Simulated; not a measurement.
# Cl6Pt2Mn, a composed functional: a self-consistent calculation at fixed positions

Program: an electronic-structure code (development build), plane waves with its own PAW datasets. The cell is a known structure type with other elements put in, at an estimated volume. It was generated, and needn't be a real material.

## Input

Lengths are in Å, energies in eV and positions fractional. Keys for the starting density, mixing and convergence are left out.

```yaml
crystal:
  lattice:
    - [0.0, 4.58830127, 4.58830127]
    - [4.58830127, 0.0, 4.58830127]
    - [4.58830127, 4.58830127, 0.0]
  atoms:
    - { symbol: Cl, position: [0.764, 0.236, 0.236] }
    - { symbol: Cl, position: [0.236, 0.764, 0.236] }
    - { symbol: Cl, position: [0.236, 0.764, 0.764] }
    - { symbol: Cl, position: [0.764, 0.236, 0.764] }
    - { symbol: Cl, position: [0.236, 0.236, 0.764] }
    - { symbol: Cl, position: [0.764, 0.764, 0.236] }
    - { symbol: Pt, position: [0.25, 0.25, 0.25] }
    - { symbol: Pt, position: [0.75, 0.75, 0.75] }
    - { symbol: Mn, position: [0.0, 0.0, 0.0] }
kpoints:
  mp_grid: { grid: [4, 4, 4], shift: [0.0, 0.0, 0.0] }
magnetization:
  spin_polarized: false
scf:
  occupations: { method: fermi_dirac, width: 0.0173 }
  lower_state_search: "off"
hamiltonian:
  pseudopotentials: { kind: paw }
  xc: { exchange: { pbe: 0.71, rpw86: 0.29 }, correlation: pbe }
basis:
  ecutwfc: 420
```

## Result

- Free energy: -35497.9854 eV per cell, -3944.2206 eV per atom (its zero depends on the PAW datasets)
- Energy extrapolated to zero smearing: -35497.9716 eV per cell
- Valence electrons: 93
- k-points at the start of the run: 8
- Spin: not polarised

Electrons near each atom are the smooth valence density's integral over a sphere (radii in Å: Cl 1.28, Pt 1.40, Mn 1.40). The spheres may overlap, only waves up to 11 Å⁻¹ are summed, and the values aren't ionic charges.

| Atom | Electrons |
|---|---|
| Cl 1 | 6.19 |
| Cl 2 | 6.19 |
| Cl 3 | 6.19 |
| Cl 4 | 6.19 |
| Cl 5 | 6.19 |
| Cl 6 | 6.19 |
| Pt 7 | 16.36 |
| Pt 8 | 16.36 |
| Mn 9 | 15.56 |

Long-wave Fourier components of the smooth valence density, as its integral over the cell times exp(-iG·r), in electrons:

| h k l | d, Å | Re | Im |
|---|---|---|---|
| 0 0 1 | 5.298 | 16.0 | 0.00 |
| 0 1 0 | 5.298 | 16.0 | 0.00 |
| 1 0 0 | 5.298 | 16.0 | 0.00 |
| 1 1 1 | 5.298 | 16.0 | 0.00 |
| 0 1 1 | 4.588 | -5.50 | 0.00 |
| 1 0 1 | 4.588 | -5.50 | 0.00 |
| 1 1 0 | 4.588 | -5.50 | 0.00 |
| 1 2 1 | 3.244 | 26.4 | 0.00 |
| 2 1 1 | 3.244 | 26.4 | 0.00 |
| 0 1 -1 | 3.244 | 26.4 | 0.00 |
| 1 0 -1 | 3.244 | 26.4 | 0.00 |
| 1 1 2 | 3.244 | 26.4 | 0.00 |
| 1 -1 0 | 3.244 | 26.4 | 0.00 |
| 0 1 2 | 2.767 | 9.28 | 0.00 |

This state isn't known to be the ground state.
